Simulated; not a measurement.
# Ag2As4Ce2, PBE: a self-consistent calculation at fixed positions

Program: an electronic-structure code (development build), plane waves with its own PAW datasets. The cell is disordered. It was generated, and needn't be a real material.

## Input

Lengths are in Å, energies in eV and positions fractional. Keys for the starting density, mixing and convergence are left out.

```yaml
crystal:
  lattice:
    - [6.121434, 0.639959, -0.577289]
    - [-0.554391, 5.720023, -0.068532]
    - [-0.440659, -0.536453, 5.370825]
  atoms:
    - { symbol: Ag, position: [0.876087, 0.772538, 0.405163] }
    - { symbol: Ag, position: [0.167228, 0.337201, 0.105761] }
    - { symbol: As, position: [0.06277, 0.172889, 0.622126] }
    - { symbol: As, position: [0.399838, 0.423737, 0.694467] }
    - { symbol: Ce, position: [0.682899, 0.269572, 0.199054] }
    - { symbol: Ce, position: [0.369273, 0.826289, 0.371952] }
    - { symbol: As, position: [0.806614, 0.479781, 0.753285] }
    - { symbol: As, position: [0.899697, 0.900073, 0.894379] }
kpoints:
  mp_grid: { grid: [3, 3, 4], shift: [0.5, 0.0, 0.5] }
magnetization:
  spin_polarized: false
scf:
  occupations: { method: fermi_dirac }
  lower_state_search: "off"
hamiltonian:
  pseudopotentials: { kind: paw }
  xc: pbe
basis:
  ecutwfc: 420
```

## Result

- Free energy: -47756.9519 eV per cell, -5969.6190 eV per atom (its zero depends on the PAW datasets)
- Energy extrapolated to zero smearing: -47756.6658 eV per cell
- Valence electrons: 122
- k-points at the start of the run: 18
- Spin: not polarised

Electrons near each atom are the smooth valence density's integral over a sphere (radii in Å: Ag 1.40, As 1.40, Ce 1.40). The spheres may overlap, only waves up to 11 Å⁻¹ are summed, and the values aren't ionic charges.

| Atom | Electrons |
|---|---|
| Ag 1 | 18.20 |
| Ag 2 | 18.12 |
| As 3 | 14.24 |
| As 4 | 14.09 |
| Ce 5 | 9.39 |
| Ce 6 | 9.31 |
| As 7 | 14.20 |
| As 8 | 14.06 |

Long-wave Fourier components of the smooth valence density, as its integral over the cell times exp(-iG·r), in electrons:

| h k l | d, Å | Re | Im |
|---|---|---|---|
| 1 0 0 | 6.077 | 27.6 | 6.29 |
| 0 1 0 | 5.717 | -11.4 | -10.4 |
| 0 0 1 | 5.295 | -7.14 | 8.44 |
| 1 0 -1 | 4.414 | 8.11 | -6.26 |
| 1 -1 0 | 4.186 | 34.2 | 1.21 |
| 1 1 0 | 4.142 | -7.70 | 6.78 |
| 0 1 -1 | 4.101 | -11.4 | -4.24 |
| 0 1 1 | 3.700 | 4.60 | -22.1 |
| 1 0 1 | 3.672 | -3.13 | 0.98 |
| 1 1 -1 | 3.633 | -10.5 | -3.50 |
| 1 -1 -1 | 3.369 | -7.18 | -6.82 |
| 1 -1 1 | 3.205 | 1.49 | 23.1 |
| 2 0 0 | 3.038 | -4.20 | 21.6 |
| 1 1 1 | 2.986 | 3.21 | 18.1 |

This state isn't known to be the ground state.
